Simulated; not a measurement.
# I6Si2, a composed functional: a self-consistent calculation at fixed positions

Program: an electronic-structure code (development build), plane waves with its own PAW datasets. The cell is strained, with displaced atoms. It was generated, and needn't be a real material.

## Input

Lengths are in Å, energies in eV and positions fractional. Keys for the starting density, mixing and convergence are left out.

```yaml
crystal:
  lattice:
    - [7.241106, -0.078449, -0.08579]
    - [-3.688492, 5.940058, 0.086649]
    - [-3.73212, 2.058536, 7.433452]
  atoms:
    - { symbol: I, position: [0.401993, 0.230315, 0.279453] }
    - { symbol: I, position: [0.764296, 0.929555, 0.260193] }
    - { symbol: I, position: [0.122959, 0.596567, 0.253584] }
    - { symbol: I, position: [0.603539, 0.77764, 0.747172] }
    - { symbol: I, position: [0.241539, 0.084458, 0.76837] }
    - { symbol: I, position: [0.890452, 0.420078, 0.73867] }
    - { symbol: Si, position: [0.07268, 0.939763, 0.150613] }
    - { symbol: Si, position: [0.945992, 0.041022, 0.862116] }
kpoints:
  mp_grid: { grid: [2, 2, 1], shift: [0, 0, 0] }
magnetization:
  spin_polarized: false
scf:
  occupations: { method: fermi_dirac, width: 0.029 }
hamiltonian:
  pseudopotentials: { kind: paw }
  xc: { exchange: pbe, correlation: pbe, exx: { coeff: 0.062 } }
basis:
  ecutwfc: 420
```

## Result

The hybrid ran on the mesh above. Its free energy and density were then corrected to a 3×3×3 mesh, by adding the change that a PBE run showed between the two meshes.

- Free energy: -46356.5226 eV per cell, -5794.5653 eV per atom (its zero depends on the PAW datasets)
- Valence electrons: 110
- k-points at the start of the run: 4
- Spin: not polarised

Electrons near each atom are the smooth valence density's integral over a sphere (radii in Å: I 1.40, Si 1.40). The spheres may overlap, only waves up to 11 Å⁻¹ are summed, and the values aren't ionic charges.

| Atom | Electrons |
|---|---|
| I 1 | 15.17 |
| I 2 | 15.05 |
| I 3 | 15.16 |
| I 4 | 15.23 |
| I 5 | 15.12 |
| I 6 | 15.08 |
| Si 7 | 3.76 |
| Si 8 | 3.86 |

Long-wave Fourier components of the smooth valence density, as its integral over the cell times exp(-iG·r), in electrons:

| h k l | d, Å | Re | Im |
|---|---|---|---|
| 0 0 1 | 7.374 | 0.20 | -0.02 |
| 1 -1 -1 | 6.042 | 1.66 | -0.91 |
| 1 0 0 | 5.870 | 5.40 | -0.75 |
| 0 1 0 | 5.680 | 10.4 | 0.34 |
| 1 0 -1 | 5.377 | 13.0 | -2.08 |
| 1 -1 0 | 5.366 | 4.10 | -0.24 |
| 0 1 1 | 5.236 | 5.82 | 0.76 |
| 1 -1 -2 | 4.195 | -3.10 | -6.86 |
| 1 0 1 | 4.075 | -4.38 | -1.15 |
| 0 1 -1 | 4.007 | 2.10 | 2.01 |
| 0 0 2 | 3.687 | -69.9 | 6.96 |
| 2 -1 -1 | 3.619 | -36.7 | -1.43 |
| 1 0 -2 | 3.605 | -5.50 | 3.51 |
| 0 1 2 | 3.564 | 0.45 | 4.10 |

This state isn't known to be the ground state.
